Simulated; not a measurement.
# I2Sb2Se4Os2, r2SCAN: a self-consistent calculation at fixed positions

Program: an electronic-structure code (development build), plane waves with its own PAW datasets. The cell is a slab in vacuum. It was generated, and needn't be a real material.

## Input

Lengths are in Å, energies in eV and positions fractional. Keys for the starting density, mixing and convergence are left out.

```yaml
crystal:
  lattice:
    - [3.981919, 0.0, 0.0]
    - [0.085681, -9.927768, 0.0]
    - [0.0, 0.0, 22.76706559]
  atoms:
    - { symbol: I, position: [0.224887, 0.914305, 0.41972262], spin: 0.0 }
    - { symbol: I, position: [0.228953, 0.04966, 0.58372924], spin: 0.0 }
    - { symbol: Sb, position: [0.230631, 0.311583, 0.37334631], spin: 0.0 }
    - { symbol: Sb, position: [0.219026, 0.653299, 0.62665369], spin: 0.0 }
    - { symbol: Se, position: [0.741879, 0.713963, 0.54581952], spin: 0.0 }
    - { symbol: Se, position: [0.74334, 0.244686, 0.45684013], spin: 0.0 }
    - { symbol: Se, position: [0.242938, 0.542702, 0.41799989], spin: 0.0 }
    - { symbol: Se, position: [0.257891, 0.424174, 0.58363651], spin: 0.0 }
    - { symbol: Os, position: [0.731808, 0.483378, 0.49751663], spin: 2.0 }
    - { symbol: Os, position: [0.737154, 0.984997, 0.50315248], spin: 2.0 }
kpoints:
  mp_grid: { grid: [5, 2, 1], shift: [0.0, 0.0, 0.0] }
magnetization:
  spin_polarized: true
scf:
  occupations: { method: cold, width: 0.0205 }
hamiltonian:
  pseudopotentials: { kind: paw }
  xc: r2scan
efield:
  axis: 3
  dipole_correction: true
basis:
  ecutwfc: 500
```

## Result

- Free energy: -72759.1571 eV per cell, -7275.9157 eV per atom (its zero depends on the PAW datasets)
- Energy extrapolated to zero smearing: -72759.1571 eV per cell
- Valence electrons: 160
- k-points at the start of the run: 6
- Spin: collinear
- Total spin moment of the cell: about 0.4 μB

Electrons near each atom are the smooth valence density's integral over a sphere (radii in Å: I 1.40, Sb 1.40, Se 1.40, Os 1.40). The spheres may overlap, only waves up to 11 Å⁻¹ are summed, and the values aren't ionic charges. The spin moments are the program's own, from other spheres that don't overlap.

| Atom | Electrons | Spin moment, μB |
|---|---|---|
| I 1 | 15.07 | 0.00 |
| I 2 | 15.08 | 0.00 |
| Sb 3 | 12.95 | 0.00 |
| Sb 4 | 12.99 | -0.01 |
| Se 5 | 14.97 | 0.00 |
| Se 6 | 14.94 | 0.00 |
| Se 7 | 14.98 | 0.00 |
| Se 8 | 14.97 | 0.00 |
| Os 9 | 14.52 | 0.36 |
| Os 10 | 14.49 | 0.01 |

Long-wave Fourier components of the smooth valence density, as its integral over the cell times exp(-iG·r), in electrons:

| h k l | d, Å | Re | Im |
|---|---|---|---|
| 0 0 1 | 22.767 | -140 | 0.78 |
| 0 0 2 | 11.383 | 88.7 | -1.10 |
| 0 1 0 | 9.928 | -15.5 | -1.68 |
| 0 1 1 | 9.100 | -2.33 | 0.16 |
| 0 1 -1 | 9.100 | 25.1 | 2.27 |
| 0 0 3 | 7.589 | -30.3 | 0.72 |
| 0 1 2 | 7.482 | 17.2 | 1.11 |
| 0 1 -2 | 7.482 | -20.7 | -1.48 |
| 0 1 3 | 6.029 | -21.3 | -1.25 |
| 0 1 -3 | 6.029 | 6.57 | -0.10 |
| 0 0 4 | 5.692 | -13.2 | 0.23 |
| 0 2 0 | 4.964 | 23.9 | 3.59 |
| 0 1 4 | 4.938 | 15.7 | 0.27 |
| 0 1 -4 | 4.938 | 5.93 | 1.21 |

This state isn't known to be the ground state.
